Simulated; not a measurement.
# Zr6Al2Fe, r2SCAN: a self-consistent calculation at fixed positions

Program: an electronic-structure code (development build), plane waves with its own PAW datasets. The cell is strained, with displaced atoms. It was generated, and needn't be a real material.

## Input

Lengths are in Å, energies in eV and positions fractional. Keys for the starting density, mixing and convergence are left out.

```yaml
crystal:
  lattice:
    - [7.937406, 0.08867, 0.101475]
    - [-3.891913, 6.891218, -0.098137]
    - [0.04305, -0.02322, 3.346485]
  atoms:
    - { symbol: Zr, position: [0.26698, 0.008536, 0.502022] }
    - { symbol: Zr, position: [0.745701, 0.755306, 0.488721] }
    - { symbol: Zr, position: [0.999851, 0.256935, 0.493834] }
    - { symbol: Al, position: [0.335784, 0.666283, 0.489239] }
    - { symbol: Al, position: [0.642638, 0.312462, 0.489275] }
    - { symbol: Fe, position: [0.991428, 0.002738, 0.0105] }
    - { symbol: Zr, position: [0.61094, 0.996119, 0.989684] }
    - { symbol: Zr, position: [0.388553, 0.387363, 0.963175] }
    - { symbol: Zr, position: [0.00759, 0.616652, 0.014076] }
kpoints:
  mp_grid: { grid: [3, 3, 5], shift: [0.0, 0.0, 0.5] }
magnetization:
  spin_polarized: false
scf:
  occupations: { method: fermi_dirac }
  lower_state_search: "off"
hamiltonian:
  pseudopotentials: { kind: paw }
  xc: r2scan
basis:
  ecutwfc: 500
```

## Result

- Free energy: -30738.9489 eV per cell, -3415.4388 eV per atom (its zero depends on the PAW datasets)
- Energy extrapolated to zero smearing: -30738.8030 eV per cell
- Valence electrons: 94
- k-points at the start of the run: 23
- Spin: not polarised

Electrons near each atom are the smooth valence density's integral over a sphere (radii in Å: Zr 1.40, Al 1.40, Fe 1.40). The spheres may overlap, only waves up to 11 Å⁻¹ are summed, and the values aren't ionic charges.

| Atom | Electrons |
|---|---|
| Zr 1 | 10.05 |
| Zr 2 | 10.09 |
| Zr 3 | 10.08 |
| Al 4 | 2.20 |
| Al 5 | 2.19 |
| Fe 6 | 15.99 |
| Zr 7 | 10.01 |
| Zr 8 | 9.99 |
| Zr 9 | 9.91 |

Long-wave Fourier components of the smooth valence density, as its integral over the cell times exp(-iG·r), in electrons:

| h k l | d, Å | Re | Im |
|---|---|---|---|
| 1 0 0 | 6.954 | 15.8 | 0.16 |
| 0 1 0 | 6.934 | 18.0 | -0.51 |
| 1 -1 0 | 6.821 | 16.6 | 1.90 |
| 1 1 0 | 4.034 | -4.23 | 3.51 |
| 2 -1 0 | 3.967 | -4.27 | 1.30 |
| 1 -2 0 | 3.955 | -1.83 | 2.89 |
| 2 0 0 | 3.477 | 14.2 | 1.72 |
| 0 2 0 | 3.467 | 13.1 | 0.06 |
| 2 -2 0 | 3.410 | 13.5 | 2.51 |
| 0 0 1 | 3.345 | 10.2 | -0.22 |
| 1 -1 1 | 3.039 | 3.35 | 0.92 |
| 1 0 1 | 3.033 | 5.15 | -2.35 |
| 0 1 -1 | 3.030 | 1.98 | 1.45 |
| 1 0 -1 | 2.997 | 2.90 | 3.24 |

This state isn't known to be the ground state.
